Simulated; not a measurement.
# K2OsO2Cl4, PBE: a self-consistent calculation at fixed positions

Program: an electronic-structure code (development build), plane waves with its own PAW datasets. The cell is disordered. It was generated, and needn't be a real material.

## Input

Lengths are in Å, energies in eV and positions fractional. Keys for the starting density, mixing and convergence are left out.

```yaml
crystal:
  lattice:
    - [4.614445, -1.371915, -1.166578]
    - [0.425908, 7.127134, -0.359435]
    - [-0.875423, -0.704, 7.461097]
  atoms:
    - { symbol: K, position: [0.769487, 0.161482, 0.434785] }
    - { symbol: K, position: [0.072241, 0.646406, 0.268703] }
    - { symbol: Os, position: [0.087636, 0.959057, 0.831129] }
    - { symbol: O, position: [0.163464, 0.601048, 0.770725] }
    - { symbol: O, position: [0.117581, 0.056496, 0.187347] }
    - { symbol: Cl, position: [0.288028, 0.382253, 0.96903] }
    - { symbol: Cl, position: [0.69699, 0.604895, 0.559178] }
    - { symbol: Cl, position: [0.622847, 0.844618, 0.98275] }
    - { symbol: Cl, position: [0.695911, 0.403042, 0.818377] }
kpoints:
  mp_grid: { grid: [4, 3, 3], shift: [0.5, 0.5, 0.5] }
magnetization:
  spin_polarized: false
scf:
  occupations: { method: fermi_dirac, width: 0.0257 }
  lower_state_search: "off"
hamiltonian:
  pseudopotentials: { kind: paw }
  xc: pbe
basis:
  ecutwfc: 420
```

## Result

- Free energy: -19903.7895 eV per cell, -2211.5322 eV per atom (its zero depends on the PAW datasets)
- Energy extrapolated to zero smearing: -19903.7709 eV per cell
- Valence electrons: 74
- k-points at the start of the run: 18
- Spin: not polarised

Electrons near each atom are the smooth valence density's integral over a sphere (radii in Å: K 1.40, Os 1.40, O 0.95, Cl 1.28). The spheres may overlap, only waves up to 11 Å⁻¹ are summed, and the values aren't ionic charges.

| Atom | Electrons |
|---|---|
| K 1 | 7.79 |
| K 2 | 7.79 |
| Os 3 | 14.02 |
| O 4 | 5.24 |
| O 5 | 5.30 |
| Cl 6 | 6.02 |
| Cl 7 | 6.11 |
| Cl 8 | 5.98 |
| Cl 9 | 6.07 |

Long-wave Fourier components of the smooth valence density, as its integral over the cell times exp(-iG·r), in electrons:

| h k l | d, Å | Re | Im |
|---|---|---|---|
| 0 0 1 | 6.965 | 10.9 | 11.6 |
| 0 1 0 | 6.800 | 2.78 | 5.67 |
| 0 1 -1 | 5.553 | 8.83 | 4.22 |
| 1 0 -1 | 4.625 | 0.84 | -13.7 |
| 1 0 0 | 4.523 | 15.4 | -2.41 |
| 0 1 1 | 4.384 | 2.77 | 0.42 |
| 1 -1 0 | 4.353 | 5.42 | -7.33 |
| 1 -1 -1 | 4.067 | 4.22 | -6.44 |
| 1 1 -1 | 3.620 | -5.99 | -7.96 |
| 0 0 2 | 3.483 | -6.81 | 14.6 |
| 0 1 -2 | 3.441 | -2.31 | -10.8 |
| 1 0 -2 | 3.413 | -17.7 | 8.65 |
| 1 -1 1 | 3.404 | 14.5 | 4.88 |
| 0 2 0 | 3.400 | 11.0 | -5.56 |

This state isn't known to be the ground state.
